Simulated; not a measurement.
# Mo2Ge2Al2, RPBE with spin-orbit coupling: a self-consistent calculation at fixed positions

Program: an electronic-structure code (development build), plane waves with its own PAW datasets. The cell is a known structure type with other elements put in, at an estimated volume. It was generated, and needn't be a real material.

## Input

Lengths are in Å, energies in eV and positions fractional. Keys for the starting density, mixing and convergence are left out.

```yaml
crystal:
  lattice:
    - [0.0, 3.957676, 0.0]
    - [3.957676, 0.0, 0.0]
    - [1.978838, 1.978838, -6.767115]
  atoms:
    - { symbol: Mo, position: [0.0, 0.0, 0.0] }
    - { symbol: Mo, position: [0.75, 0.25, 0.5] }
    - { symbol: Ge, position: [0.416, 0.416, 0.168] }
    - { symbol: Ge, position: [0.166, 0.666, 0.668] }
    - { symbol: Al, position: [0.5823, 0.5823, 0.8354] }
    - { symbol: Al, position: [0.3323, 0.8323, 0.3354] }
kpoints:
  mp_grid: { grid: [5, 5, 3], shift: [0.0, 0.0, 0.0] }
magnetization:
  noncollinear: true
  spin_orbit: true
scf:
  occupations: { method: cold, width: 0.1006 }
hamiltonian:
  pseudopotentials: { kind: paw_fr }
  xc: rpbe
basis:
  ecutwfc: 420
```

## Result

- Free energy: -19605.3704 eV per cell, -3267.5617 eV per atom (its zero depends on the PAW datasets)
- Energy extrapolated to zero smearing: -19605.3705 eV per cell
- Valence electrons: 62
- k-points at the start of the run: 24
- Spin: spinor wavefunctions, with every site's spin moment under 0.01 μB

Electrons near each atom are the smooth valence density's integral over a sphere (radii in Å: Mo 1.40, Ge 1.40, Al 1.40). The spheres may overlap, only waves up to 11 Å⁻¹ are summed, and the values aren't ionic charges.

| Atom | Electrons |
|---|---|
| Mo 1 | 12.30 |
| Mo 2 | 12.30 |
| Ge 3 | 13.35 |
| Ge 4 | 13.35 |
| Al 5 | 2.60 |
| Al 6 | 2.60 |

Long-wave Fourier components of the smooth valence density, as its integral over the cell times exp(-iG·r), in electrons:

| h k l | d, Å | Re | Im |
|---|---|---|---|
| 0 1 0 | 3.799 | -5.84 | -4.06 |
| 0 1 1 | 3.799 | -5.84 | 4.06 |
| 1 0 0 | 3.799 | 4.06 | -5.84 |
| 1 0 1 | 3.799 | 4.06 | 5.84 |
| 0 0 2 | 3.384 | 5.86 | -16.3 |
| 0 1 2 | 2.975 | 16.9 | 1.41 |
| 0 1 -1 | 2.975 | 16.9 | -1.42 |
| 1 0 2 | 2.975 | -1.41 | 16.9 |
| 1 0 -1 | 2.975 | -1.42 | -16.9 |
| 1 1 0 | 2.586 | 21.8 | 15.0 |
| 1 1 2 | 2.586 | 21.8 | -15.0 |
| 1 -1 1 | 2.586 | 21.8 | -15.0 |
| 1 -1 -1 | 2.586 | 21.8 | 15.0 |
| 0 1 3 | 2.234 | 8.27 | 16.0 |

A later search on this cell and these settings reached a state 31 meV per atom lower, so the state above isn't the ground state.
